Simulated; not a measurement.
# F6CdSn, PBE: a self-consistent calculation at fixed positions

Program: an electronic-structure code (development build), plane waves with its own PAW datasets. The cell is disordered. It was generated, and needn't be a real material.

## Input

Lengths are in Å, energies in eV and positions fractional. Keys for the starting density, mixing and convergence are left out.

```yaml
crystal:
  lattice:
    - [5.068344, 0.057985, 0.524268]
    - [0.840924, 5.190932, 0.60552]
    - [0.454364, -0.408049, 4.777719]
  atoms:
    - { symbol: F, position: [0.300625, 0.038498, 0.502776] }
    - { symbol: F, position: [0.650251, 0.362542, 0.438322] }
    - { symbol: F, position: [0.75705, 0.618971, 0.985901] }
    - { symbol: F, position: [0.060383, 0.991434, 0.89355] }
    - { symbol: F, position: [0.359811, 0.658636, 0.633903] }
    - { symbol: F, position: [0.346572, 0.766235, 0.092101] }
    - { symbol: Cd, position: [0.84605, 0.842569, 0.456398] }
    - { symbol: Sn, position: [0.450006, 0.250052, 0.985217] }
kpoints:
  mp_grid: { grid: [4, 4, 4], shift: [0.5, 0.5, 0.0] }
magnetization:
  spin_polarized: false
scf:
  occupations: { method: cold, width: 0.0876 }
  lower_state_search: "off"
hamiltonian:
  pseudopotentials: { kind: paw }
  xc: pbe
basis:
  ecutwfc: 420
```

## Result

- Free energy: -19119.4884 eV per cell, -2389.9361 eV per atom (its zero depends on the PAW datasets)
- Energy extrapolated to zero smearing: -19119.4826 eV per cell
- Valence electrons: 76
- k-points at the start of the run: 32
- Spin: not polarised

Electrons near each atom are the smooth valence density's integral over a sphere (radii in Å: F 0.96, Cd 1.40, Sn 1.40). The spheres may overlap, only waves up to 11 Å⁻¹ are summed, and the values aren't ionic charges.

| Atom | Electrons |
|---|---|
| F 1 | 6.54 |
| F 2 | 6.56 |
| F 3 | 6.54 |
| F 4 | 6.53 |
| F 5 | 6.49 |
| F 6 | 6.50 |
| Cd 7 | 18.15 |
| Sn 8 | 11.67 |

Long-wave Fourier components of the smooth valence density, as its integral over the cell times exp(-iG·r), in electrons:

| h k l | d, Å | Re | Im |
|---|---|---|---|
| 0 1 0 | 5.206 | 10.2 | 13.3 |
| 1 0 0 | 4.920 | -8.07 | 3.37 |
| 0 0 1 | 4.724 | -5.16 | 0.02 |
| 1 1 0 | 3.938 | 6.16 | 6.85 |
| 1 0 1 | 3.786 | -0.47 | -9.74 |
| 0 1 1 | 3.517 | -5.53 | -9.47 |
| 0 1 -1 | 3.480 | -8.39 | -9.10 |
| 1 -1 0 | 3.298 | 17.2 | -18.4 |
| 1 1 1 | 3.295 | 2.85 | -3.50 |
| 1 0 -1 | 3.124 | -13.1 | -10.0 |
| 1 -1 1 | 2.872 | -6.10 | -2.19 |
| 1 1 -1 | 2.812 | -2.08 | -10.3 |
| 0 2 0 | 2.603 | -9.93 | 5.68 |
| 1 -1 -1 | 2.563 | -1.99 | -5.32 |

This state isn't known to be the ground state.
